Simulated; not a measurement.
# CrIr, r2SCANh: a self-consistent calculation at fixed positions

Program: an electronic-structure code (development build), plane waves with its own PAW datasets. The cell is a known structure type with other elements put in, then strained and with its atoms displaced. It was generated, and needn't be a real material.

## Input

Lengths are in Å, energies in eV and positions fractional. Keys for the starting density, mixing and convergence are left out.

```yaml
crystal:
  lattice:
    - [0.048128, 2.37403, 2.241492]
    - [2.364511, 0.061963, 2.227658]
    - [2.42733, 2.423014, -0.000856]
  atoms:
    - { symbol: Cr, position: [0.997179, 0.943953, 0.049556] }
    - { symbol: Ir, position: [0.469668, 0.46977, 0.482567] }
kpoints:
  mp_grid: { grid: [4, 4, 4], shift: [0, 0, 0] }
magnetization:
  spin_polarized: false
scf:
  occupations: { method: fermi_dirac }
hamiltonian:
  pseudopotentials: { kind: paw }
  xc: r2scanh
basis:
  ecutwfc: 500
```

## Result

The hybrid ran on the mesh above. Its free energy and density were then corrected to a 7×7×7 mesh, by adding the change that an r2SCAN run showed between the two meshes.

- Free energy: -15325.7830 eV per cell, -7662.8915 eV per atom (its zero depends on the PAW datasets)
- Valence electrons: 31
- k-points at the start of the run: 36
- Spin: not polarised

Electrons near each atom are the smooth valence density's integral over a sphere (radii in Å: Cr 1.40, Ir 1.40). The spheres may overlap, only waves up to 11 Å⁻¹ are summed, and the values aren't ionic charges.

| Atom | Electrons |
|---|---|
| Cr 1 | 14.87 |
| Ir 2 | 16.79 |

Long-wave Fourier components of the smooth valence density, as its integral over the cell times exp(-iG·r), in electrons:

| h k l | d, Å | Re | Im |
|---|---|---|---|
| 0 0 1 | 2.722 | -0.61 | -3.74 |
| 1 1 1 | 2.720 | 0.83 | -3.79 |
| 1 0 0 | 2.651 | 0.02 | -1.53 |
| 0 1 0 | 2.630 | -0.48 | 1.34 |
| 0 1 1 | 2.370 | 15.0 | 2.53 |
| 1 0 1 | 2.366 | 14.6 | -0.04 |
| 1 1 0 | 2.235 | 13.3 | 5.22 |
| 1 1 2 | 1.715 | 8.67 | 0.96 |
| 1 -1 0 | 1.636 | 8.50 | -1.67 |
| 1 0 -1 | 1.631 | 8.41 | 1.93 |
| 2 1 1 | 1.629 | 7.84 | 2.66 |
| 1 2 1 | 1.621 | 7.37 | 4.25 |
| 0 1 -1 | 1.620 | 7.50 | 3.37 |
| 0 1 2 | 1.441 | 1.71 | -2.14 |

This state isn't known to be the ground state.
